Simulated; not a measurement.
# SrAg2, a composed functional: a self-consistent calculation at fixed positions

Program: an electronic-structure code (development build), plane waves with its own PAW datasets. The cell is disordered. It was generated, and needn't be a real material.

## Input

Lengths are in Å, energies in eV and positions fractional. Keys for the starting density, mixing and convergence are left out.

```yaml
crystal:
  lattice:
    - [4.263189, -0.50041, 1.024771]
    - [1.156467, 4.627446, 0.509463]
    - [0.046598, -0.246738, 3.982814]
  atoms:
    - { symbol: Sr, position: [0.213771, 0.64202, 0.854254] }
    - { symbol: Ag, position: [0.8632, 0.311935, 0.489245] }
    - { symbol: Ag, position: [0.475812, 0.036668, 0.238503] }
kpoints:
  mp_grid: { grid: [4, 4, 5], shift: [0.5, 0.0, 0.5] }
magnetization:
  spin_polarized: false
scf:
  occupations: { method: fermi_dirac }
  lower_state_search: "off"
hamiltonian:
  pseudopotentials: { kind: paw }
  xc: { exchange: r2scan, correlation: pbe }
basis:
  ecutwfc: 500
```

## Result

- Free energy: -18761.5443 eV per cell, -6253.8481 eV per atom (its zero depends on the PAW datasets)
- Energy extrapolated to zero smearing: -18761.5247 eV per cell
- Valence electrons: 48
- k-points at the start of the run: 40
- Spin: not polarised

Electrons near each atom are the smooth valence density's integral over a sphere (radii in Å: Sr 1.40, Ag 1.40). The spheres may overlap, only waves up to 11 Å⁻¹ are summed, and the values aren't ionic charges.

| Atom | Electrons |
|---|---|
| Sr 1 | 8.05 |
| Ag 2 | 18.08 |
| Ag 3 | 18.07 |

Long-wave Fourier components of the smooth valence density, as its integral over the cell times exp(-iG·r), in electrons:

| h k l | d, Å | Re | Im |
|---|---|---|---|
| 0 1 0 | 4.744 | 5.16 | -13.1 |
| 1 0 0 | 4.231 | -3.71 | 3.11 |
| 0 0 1 | 3.864 | -10.0 | -11.0 |
| 1 1 0 | 3.404 | -4.29 | -7.13 |
| 1 0 1 | 3.283 | -6.46 | 0.25 |
| 0 1 1 | 3.014 | -2.56 | -0.62 |
| 0 1 -1 | 2.977 | 10.4 | 27.7 |
| 1 -1 0 | 2.958 | -27.5 | 1.24 |
| 1 1 1 | 2.865 | -7.26 | 26.9 |
| 1 -1 1 | 2.560 | 2.45 | 5.46 |
| 1 0 -1 | 2.557 | -9.26 | -21.8 |
| 0 2 0 | 2.372 | 1.22 | -0.56 |
| 1 1 -1 | 2.326 | -2.16 | -0.73 |
| 1 2 0 | 2.205 | -21.4 | 2.08 |

This state isn't known to be the ground state.
